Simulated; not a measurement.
# Ni4Sm2P4, PBE: a self-consistent calculation at fixed positions

Program: an electronic-structure code (development build), plane waves with its own PAW datasets. The cell is strained, with displaced atoms. It was generated, and needn't be a real material.

## Input

Lengths are in Å, energies in eV and positions fractional. Keys for the starting density, mixing and convergence are left out.

```yaml
crystal:
  lattice:
    - [-1.932225, 1.932665, 4.669789]
    - [3.98161, -0.00047, 0.049026]
    - [1.931285, 5.945196, -4.731532]
  atoms:
    - { symbol: Ni, position: [0.141198, 0.283334, 0.631052] }
    - { symbol: Ni, position: [0.625881, 0.231657, 0.13072] }
    - { symbol: Ni, position: [0.384941, 0.732445, 0.877288] }
    - { symbol: Ni, position: [0.851276, 0.725409, 0.37238] }
    - { symbol: Sm, position: [0.978804, 0.985367, 0.006277] }
    - { symbol: Sm, position: [0.479229, 0.973991, 0.503887] }
    - { symbol: P, position: [0.04164, 0.401369, 0.324926] }
    - { symbol: P, position: [0.548846, 0.366221, 0.797939] }
    - { symbol: P, position: [0.440285, 0.591637, 0.202201] }
    - { symbol: P, position: [0.928218, 0.594773, 0.692487] }
kpoints:
  mp_grid: { grid: [4, 5, 3], shift: [0.5, 0.5, 0.0] }
magnetization:
  spin_polarized: false
scf:
  occupations: { method: fermi_dirac }
  lower_state_search: "off"
hamiltonian:
  pseudopotentials: { kind: paw }
  xc: pbe
basis:
  ecutwfc: 420
```

## Result

- Free energy: -42871.2351 eV per cell, -4287.1235 eV per atom (its zero depends on the PAW datasets)
- Energy extrapolated to zero smearing: -42870.4544 eV per cell
- Valence electrons: 124
- k-points at the start of the run: 30
- Spin: not polarised

Electrons near each atom are the smooth valence density's integral over a sphere (radii in Å: Ni 1.38, Sm 1.40, P 1.39). The spheres may overlap, only waves up to 11 Å⁻¹ are summed, and the values aren't ionic charges.

| Atom | Electrons |
|---|---|
| Ni 1 | 18.24 |
| Ni 2 | 18.00 |
| Ni 3 | 17.97 |
| Ni 4 | 18.27 |
| Sm 5 | 13.77 |
| Sm 6 | 13.82 |
| P 7 | 5.14 |
| P 8 | 5.12 |
| P 9 | 4.96 |
| P 10 | 4.90 |

Long-wave Fourier components of the smooth valence density, as the integral over the cell of the density times exp(-iG·r), in electrons:

| h k l | d, Å | Re | Im |
|---|---|---|---|
| 0 0 1 | 7.308 | -0.52 | -0.38 |
| 1 0 0 | 4.872 | -3.74 | 1.68 |
| 1 0 -1 | 4.708 | -39.8 | 3.11 |
| 0 1 0 | 3.700 | 7.19 | 2.25 |
| 0 0 2 | 3.654 | 10.8 | -0.87 |
| 1 -1 -1 | 3.634 | 18.1 | 0.74 |
| 1 0 1 | 3.613 | 17.9 | 1.90 |
| 0 1 1 | 3.501 | 4.79 | -3.32 |
| 1 -1 0 | 3.473 | -0.82 | 4.22 |
| 1 0 -2 | 3.419 | 2.80 | 0.30 |
| 0 1 -1 | 3.131 | 3.50 | 2.29 |
| 1 -1 -2 | 3.072 | -0.96 | -1.54 |
| 0 1 2 | 2.800 | -30.0 | 0.74 |
| 1 -1 1 | 2.800 | -30.4 | 2.82 |

This state isn't known to be the ground state. Spin polarisation was switched off, and a magnetic state may lie much lower.
